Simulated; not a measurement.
# F7As2Ho2, a composed functional: a self-consistent calculation at fixed positions

Program: an electronic-structure code (development build), plane waves with its own PAW datasets. The cell is a crystal's, with a point defect. It was generated, and needn't be a real material.

## Input

Lengths are in Å, energies in eV and positions fractional. Keys for the starting density, mixing and convergence are left out.

```yaml
crystal:
  lattice:
    - [-3.840882, 3.940526, 3.41456]
    - [3.764143, -3.790257, 3.160222]
    - [3.810288, 3.759664, -3.246199]
  atoms:
    - { symbol: F, position: [0.070146, 0.399753, 0.296932] }
    - { symbol: F, position: [0.136415, 0.305656, 0.817264] }
    - { symbol: F, position: [0.084291, 0.776872, 0.68616] }
    - { symbol: F, position: [0.235997, 0.926857, 0.304543] }
    - { symbol: F, position: [0.673504, 0.48564, 0.814755] }
    - { symbol: F, position: [0.582527, 0.894664, 0.673832] }
    - { symbol: F, position: [0.677344, 0.851755, 0.179805] }
    - { symbol: As, position: [0.490329, 0.511198, 0.999219] }
    - { symbol: As, position: [0.235327, 0.733184, 0.479564] }
    - { symbol: Ho, position: [0.991396, 9.2e-05, 0.991626] }
    - { symbol: Ho, position: [0.762491, 0.250939, 0.481033] }
kpoints:
  mp_grid: { grid: [4, 4, 4], shift: [0.5, 0.5, 0.0] }
magnetization:
  spin_polarized: false
scf:
  occupations: { method: gaussian, width: 0.2599 }
  lower_state_search: "off"
hamiltonian:
  pseudopotentials: { kind: paw }
  xc: { exchange: b88, correlation: lda }
total_charge: 1
basis:
  ecutwfc: 420
```

## Result

- Free energy: -38403.5870 eV per cell, -3491.2352 eV per atom (its zero depends on the PAW datasets)
- Energy extrapolated to zero smearing: -38402.8644 eV per cell
- Valence electrons: 120
- k-points at the start of the run: 32
- Spin: not polarised

Electrons near each atom are the smooth valence density's integral over a sphere (radii in Å: F 0.96, As 1.40, Ho 1.40). The spheres may overlap, only waves up to 11 Å⁻¹ are summed, and the values aren't ionic charges.

| Atom | Electrons |
|---|---|
| F 1 | 6.87 |
| F 2 | 6.79 |
| F 3 | 6.76 |
| F 4 | 6.77 |
| F 5 | 6.75 |
| F 6 | 6.76 |
| F 7 | 6.87 |
| As 8 | 15.16 |
| As 9 | 15.56 |
| Ho 10 | 18.92 |
| Ho 11 | 18.89 |

Long-wave Fourier components of the smooth valence density, as its integral over the cell times exp(-iG·r), in electrons:

| h k l | d, Å | Re | Im |
|---|---|---|---|
| 1 -1 0 | 5.417 | -1.47 | 9.02 |
| 0 0 1 | 5.378 | -1.18 | 2.87 |
| 1 0 0 | 5.109 | 12.0 | 2.55 |
| 1 0 -1 | 5.019 | 3.74 | 2.37 |
| 0 1 0 | 4.907 | 5.21 | 3.71 |
| 0 1 -1 | 4.889 | 1.33 | 6.43 |
| 1 -1 1 | 3.847 | 65.4 | 10.6 |
| 1 -1 -1 | 3.786 | 54.9 | -3.95 |
| 1 1 -1 | 3.284 | 0.55 | -3.53 |
| 2 -1 0 | 3.112 | -6.26 | -0.71 |
| 2 -1 -1 | 3.075 | 2.28 | -7.75 |
| 1 0 1 | 3.071 | -3.21 | -0.61 |
| 1 0 -2 | 3.012 | -5.88 | -1.39 |
| 0 1 1 | 3.010 | 0.38 | -4.10 |

This state isn't known to be the ground state.
